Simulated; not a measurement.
# S2CrCu, a composed functional: a self-consistent calculation at fixed positions

Program: an electronic-structure code (development build), plane waves with its own PAW datasets. The cell matches entry 1537383 of the Crystallography Open Database, at 0.977 times its volume per atom.

## Input

Lengths are in Å, energies in eV and positions fractional. Keys for the starting density, mixing and convergence are left out.

```yaml
crystal:
  lattice:
    - [1.7321859, 1.00007445, 6.24023443]
    - [-1.7321859, 1.00007445, 6.24023443]
    - [0.0, -2.00015883, 6.24023443]
  atoms:
    - { symbol: S, position: [0.26, 0.26, 0.26], spin: 0.0 }
    - { symbol: Cr, position: [0.86, 0.86, 0.86], spin: 3.0 }
    - { symbol: S, position: [0.13, 0.13, 0.13], spin: 0.0 }
    - { symbol: Cu, position: [0.0, 0.0, 0.0], spin: 1.0 }
kpoints:
  mp_grid: { grid: [4, 4, 4], shift: [0, 0, 0] }
magnetization:
  spin_polarized: true
scf:
  occupations: { method: fermi_dirac, width: 0.0183 }
hamiltonian:
  pseudopotentials: { kind: paw }
  xc: { preset: r2scan0, exx: 0.181 }
basis:
  ecutwfc: 500
```

## Result

The hybrid ran on the mesh above. Its free energy and density were then corrected to a 6×6×6 mesh, by adding the change that an r2SCAN run showed between the two meshes.

- Free energy: -11823.6972 eV per cell, -2955.9243 eV per atom (its zero depends on the PAW datasets)
- Valence electrons: 45
- k-points at the start of the run: 13
- Spin: collinear
- Total spin moment of the cell: about 3.1 μB

Electrons near each atom are the smooth valence density's integral over a sphere (radii in Å: S 1.32, Cr 1.40, Cu 1.40). The spheres may overlap, only waves up to 11 Å⁻¹ are summed, and the values aren't ionic charges. The spin moments are the program's own, from other spheres that don't overlap.

| Atom | Electrons | Spin moment, μB |
|---|---|---|
| S 1 | 5.73 | -0.04 |
| Cr 2 | 13.76 | 2.79 |
| S 3 | 5.61 | -0.14 |
| Cu 4 | 18.48 | 0.01 |

Long-wave Fourier components of the smooth valence density, as its integral over the cell times exp(-iG·r), in electrons:

| h k l | d, Å | Re | Im |
|---|---|---|---|
| 1 1 1 | 6.240 | 3.86 | 7.69 |
| 2 2 2 | 3.120 | 17.9 | -4.29 |
| 0 0 1 | 2.962 | 22.1 | 2.70 |
| 0 1 0 | 2.962 | 22.1 | 2.70 |
| 1 0 0 | 2.962 | 22.1 | 2.70 |
| 1 1 0 | 2.857 | 10.0 | 6.84 |
| 0 1 1 | 2.857 | 10.0 | 6.84 |
| 1 0 1 | 2.857 | 10.0 | 6.84 |
| 1 1 2 | 2.526 | 5.68 | -3.25 |
| 1 2 1 | 2.526 | 5.68 | -3.25 |
| 2 1 1 | 2.526 | 5.68 | -3.25 |
| 1 2 2 | 2.341 | 9.14 | -7.60 |
| 2 2 1 | 2.341 | 9.14 | -7.60 |
| 2 1 2 | 2.341 | 9.14 | -7.60 |

This state isn't known to be the ground state. A hybrid can settle in a wrong state on a partly filled d or f shell, so these values are doubtful.
